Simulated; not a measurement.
# Ta2Se4, a composed functional: a self-consistent calculation at fixed positions

Program: an electronic-structure code (development build), plane waves with its own PAW datasets. The cell matches entry 2310532 of the Crystallography Open Database, at 1.034 times its volume per atom.

## Input

Lengths are in Å, energies in eV and positions fractional. Keys for the starting density, mixing and convergence are left out.

```yaml
crystal:
  lattice:
    - [3.46825547, 0.0, 0.0]
    - [-1.73412773, 3.00360024, 0.0]
    - [0.0, 0.0, 12.85175714]
  atoms:
    - { symbol: Ta, position: [0.0, 0.0, 0.25] }
    - { symbol: Ta, position: [0.0, 0.0, 0.75] }
    - { symbol: Se, position: [0.3333, 0.6667, 0.118] }
    - { symbol: Se, position: [0.6666, 0.3333, 0.618] }
    - { symbol: Se, position: [0.3333, 0.6667, 0.382] }
    - { symbol: Se, position: [0.6667, 0.3334, 0.882] }
kpoints:
  mp_grid: { grid: [6, 6, 2], shift: [0.0, 0.0, 0.5] }
magnetization:
  spin_polarized: false
scf:
  occupations: { method: fermi_dirac }
  lower_state_search: "off"
hamiltonian:
  pseudopotentials: { kind: paw }
  xc: { exchange: r2scan, correlation: pbe }
basis:
  ecutwfc: 500
```

## Result

- Free energy: -41800.7835 eV per cell, -6966.7972 eV per atom (its zero depends on the PAW datasets)
- Energy extrapolated to zero smearing: -41800.7142 eV per cell
- Valence electrons: 90
- k-points at the start of the run: 21
- Spin: not polarised

Electrons near each atom are the smooth valence density's integral over a sphere (radii in Å: Ta 1.40, Se 1.40). The spheres may overlap, only waves up to 11 Å⁻¹ are summed, and the values aren't ionic charges.

| Atom | Electrons |
|---|---|
| Ta 1 | 11.13 |
| Ta 2 | 11.13 |
| Se 3 | 15.17 |
| Se 4 | 15.17 |
| Se 5 | 15.17 |
| Se 6 | 15.17 |

Long-wave Fourier components of the smooth valence density, as its integral over the cell times exp(-iG·r), in electrons:

| h k l | d, Å | Re | Im |
|---|---|---|---|
| 0 0 2 | 6.426 | -16.6 | 0.00 |
| 0 0 4 | 3.213 | -30.8 | 0.00 |
| 0 1 0 | 3.004 | -8.79 | 0.00 |
| 1 0 0 | 3.004 | -8.79 | 0.00 |
| 1 -1 0 | 3.004 | -8.80 | -0.01 |
| 0 1 1 | 2.925 | 25.1 | 0.00 |
| 0 1 -1 | 2.925 | -25.1 | 0.01 |
| 1 0 1 | 2.925 | -25.1 | 0.00 |
| 1 0 -1 | 2.925 | 25.1 | 0.01 |
| 1 -1 1 | 2.925 | 25.1 | 0.01 |
| 1 -1 -1 | 2.925 | -25.1 | -0.01 |
| 0 1 2 | 2.721 | -13.2 | -0.01 |
| 0 1 -2 | 2.721 | -13.2 | 0.01 |
| 1 0 2 | 2.721 | -13.2 | 0.01 |

This state isn't known to be the ground state.
